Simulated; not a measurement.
# Sb2Zr2S2, r2SCAN: a self-consistent calculation at fixed positions

Program: an electronic-structure code (development build), plane waves with its own PAW datasets. The cell is a known structure type with other elements put in, at an estimated volume. It was generated, and needn't be a real material.

## Input

Lengths are in Å, energies in eV and positions fractional. Keys for the starting density, mixing and convergence are left out.

```yaml
crystal:
  lattice:
    - [3.852475, 0.0, 0.0]
    - [0.0, 3.852475, 0.0]
    - [0.0, 0.0, 8.537341]
  atoms:
    - { symbol: Sb, position: [0.0, 0.0, 0.0] }
    - { symbol: Sb, position: [0.5, 0.5, 0.0] }
    - { symbol: Zr, position: [0.0, 0.5, 0.277] }
    - { symbol: Zr, position: [0.5, 0.0, 0.723] }
    - { symbol: S, position: [0.0, 0.5, 0.622] }
    - { symbol: S, position: [0.5, 0.0, 0.378] }
kpoints:
  mp_grid: { grid: [5, 5, 2], shift: [0.0, 0.0, 0.0] }
magnetization:
  spin_polarized: false
scf:
  occupations: { method: tetrahedron }
  lower_state_search: "off"
hamiltonian:
  pseudopotentials: { kind: paw }
  xc: r2scan
basis:
  ecutwfc: 500
```

## Result

- Free energy: -23204.7070 eV per cell, -3867.4512 eV per atom (its zero depends on the PAW datasets)
- Valence electrons: 66
- k-points at the start of the run: 12
- Spin: not polarised

Electrons near each atom are the smooth valence density's integral over a sphere (radii in Å: Sb 1.40, Zr 1.40, S 1.32). The spheres may overlap, only waves up to 11 Å⁻¹ are summed, and the values aren't ionic charges.

| Atom | Electrons |
|---|---|
| Sb 1 | 13.52 |
| Sb 2 | 13.52 |
| Zr 3 | 9.82 |
| Zr 4 | 9.82 |
| S 5 | 5.33 |
| S 6 | 5.33 |

Long-wave Fourier components of the smooth valence density, as its integral over the cell times exp(-iG·r), in electrons:

| h k l | d, Å | Re | Im |
|---|---|---|---|
| 0 0 1 | 8.537 | 16.2 | 0.00 |
| 0 0 2 | 4.269 | 7.52 | 0.00 |
| 0 1 1 | 3.511 | 0.00 | 8.95 |
| 0 1 -1 | 3.511 | 0.00 | -8.95 |
| 1 0 1 | 3.511 | 0.00 | -8.95 |
| 1 0 -1 | 3.511 | 0.00 | 8.95 |
| 0 1 2 | 2.860 | 0.00 | 1.34 |
| 0 1 -2 | 2.860 | 0.00 | -1.34 |
| 1 0 2 | 2.860 | 0.00 | -1.34 |
| 1 0 -2 | 2.860 | 0.00 | 1.34 |
| 0 0 3 | 2.846 | 25.2 | 0.00 |
| 1 1 0 | 2.724 | 1.68 | 0.00 |
| 1 -1 0 | 2.724 | 1.68 | 0.00 |
| 1 1 1 | 2.595 | 20.1 | 0.00 |

This state isn't known to be the ground state.
